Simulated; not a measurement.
# IrEr, r2SCAN: a self-consistent calculation at fixed positions

Program: an electronic-structure code (development build), plane waves with its own PAW datasets. The cell is a known structure type with other elements put in, at an estimated volume. It was generated, and needn't be a real material.

## Input

Lengths are in Å, energies in eV and positions fractional. Keys for the starting density, mixing and convergence are left out.

```yaml
crystal:
  lattice:
    - [3.40957398, 0.0, 0.0]
    - [0.0, 3.40957398, 0.0]
    - [0.0, 0.0, 3.40957398]
  atoms:
    - { symbol: Ir, position: [0.5, 0.5, 0.5] }
    - { symbol: Er, position: [0.0, 0.0, 0.0] }
kpoints:
  mp_grid: { grid: [5, 5, 5], shift: [0.5, 0.5, 0.5] }
magnetization:
  spin_polarized: false
scf:
  occupations: { method: fermi_dirac }
  lower_state_search: standard
hamiltonian:
  pseudopotentials: { kind: paw }
  xc: r2scan
basis:
  ecutwfc: 500
```

## Result

- Free energy: -24046.5644 eV per cell, -12023.2822 eV per atom (its zero depends on the PAW datasets)
- Energy extrapolated to zero smearing: -24046.3812 eV per cell
- Valence electrons: 39
- k-points at the start of the run: 63 (the crystal's symmetry wasn't imposed)
- Spin: not polarised

Electrons near each atom are the smooth valence density's integral over a sphere (radii in Å: Ir 1.40, Er 1.40). The spheres may overlap, only waves up to 11 Å⁻¹ are summed, and the values aren't ionic charges.

| Atom | Electrons |
|---|---|
| Ir 1 | 15.94 |
| Er 2 | 20.14 |

Long-wave Fourier components of the smooth valence density, as its integral over the cell times exp(-iG·r), in electrons:

| h k l | d, Å | Re | Im |
|---|---|---|---|
| 0 0 1 | 3.410 | 4.46 | 0.00 |
| 0 1 0 | 3.410 | 4.46 | 0.00 |
| 1 0 0 | 3.410 | 4.46 | 0.00 |
| 0 1 1 | 2.411 | 20.0 | 0.00 |
| 0 1 -1 | 2.411 | 20.0 | 0.00 |
| 1 0 1 | 2.411 | 20.0 | 0.00 |
| 1 0 -1 | 2.411 | 20.0 | 0.00 |
| 1 1 0 | 2.411 | 20.0 | 0.00 |
| 1 -1 0 | 2.411 | 20.0 | 0.00 |
| 1 1 1 | 1.968 | 4.58 | 0.00 |
| 1 1 -1 | 1.968 | 4.58 | 0.00 |
| 1 -1 1 | 1.968 | 4.58 | 0.00 |
| 1 -1 -1 | 1.968 | 4.58 | 0.00 |
| 0 0 2 | 1.705 | 12.3 | 0.00 |

This state isn't known to be the ground state.
